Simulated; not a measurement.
# LaSi2Hg2, revPBE: a self-consistent calculation at fixed positions

Program: an electronic-structure code (development build), plane waves with its own PAW datasets. The cell is a known structure type with other elements put in, at an estimated volume. It was generated, and needn't be a real material.

## Input

Lengths are in Å, energies in eV and positions fractional. Keys for the starting density, mixing and convergence are left out.

```yaml
crystal:
  lattice:
    - [0.0, 4.490629, 0.0]
    - [4.490629, 0.0, 0.0]
    - [2.245314, 2.245314, -5.270302]
  atoms:
    - { symbol: La, position: [0.0, 0.0, 0.0] }
    - { symbol: Si, position: [0.39, 0.39, 0.22] }
    - { symbol: Si, position: [0.61, 0.61, 0.78] }
    - { symbol: Hg, position: [0.75, 0.25, 0.5] }
    - { symbol: Hg, position: [0.25, 0.75, 0.5] }
kpoints:
  mp_grid: { grid: [4, 4, 4], shift: [0.0, 0.0, 0.0] }
magnetization:
  spin_polarized: false
scf:
  occupations: { method: fermi_dirac, width: 0.0384 }
  lower_state_search: "off"
hamiltonian:
  pseudopotentials: { kind: paw }
  xc: revpbe
basis:
  ecutwfc: 420
```

## Result

- Free energy: -35181.3164 eV per cell, -7036.2633 eV per atom (its zero depends on the PAW datasets)
- Energy extrapolated to zero smearing: -35181.3093 eV per cell
- Valence electrons: 59
- k-points at the start of the run: 13
- Spin: not polarised

Electrons near each atom are the smooth valence density's integral over a sphere (radii in Å: La 1.40, Si 1.40, Hg 1.40). The spheres may overlap, only waves up to 11 Å⁻¹ are summed, and the values aren't ionic charges.

| Atom | Electrons |
|---|---|
| La 1 | 8.18 |
| Si 2 | 3.41 |
| Si 3 | 3.41 |
| Hg 4 | 18.77 |
| Hg 5 | 18.77 |

Long-wave Fourier components of the smooth valence density, as its integral over the cell times exp(-iG·r), in electrons:

| h k l | d, Å | Re | Im |
|---|---|---|---|
| 0 0 1 | 5.270 | -25.2 | 0.00 |
| 0 1 0 | 4.131 | 2.92 | 0.00 |
| 0 1 1 | 4.131 | 2.92 | 0.00 |
| 1 0 0 | 4.131 | 2.92 | 0.00 |
| 1 0 1 | 4.131 | 2.92 | 0.00 |
| 1 1 1 | 3.175 | -19.4 | 0.00 |
| 1 -1 0 | 3.175 | -19.4 | 0.00 |
| 0 1 2 | 2.767 | 4.18 | 0.00 |
| 0 1 -1 | 2.767 | 4.18 | 0.00 |
| 1 0 2 | 2.767 | 4.18 | 0.00 |
| 1 0 -1 | 2.767 | 4.18 | 0.00 |
| 1 1 0 | 2.720 | 26.4 | 0.00 |
| 1 1 2 | 2.720 | 26.4 | 0.00 |
| 1 -1 1 | 2.720 | 26.4 | 0.00 |

This state isn't known to be the ground state.
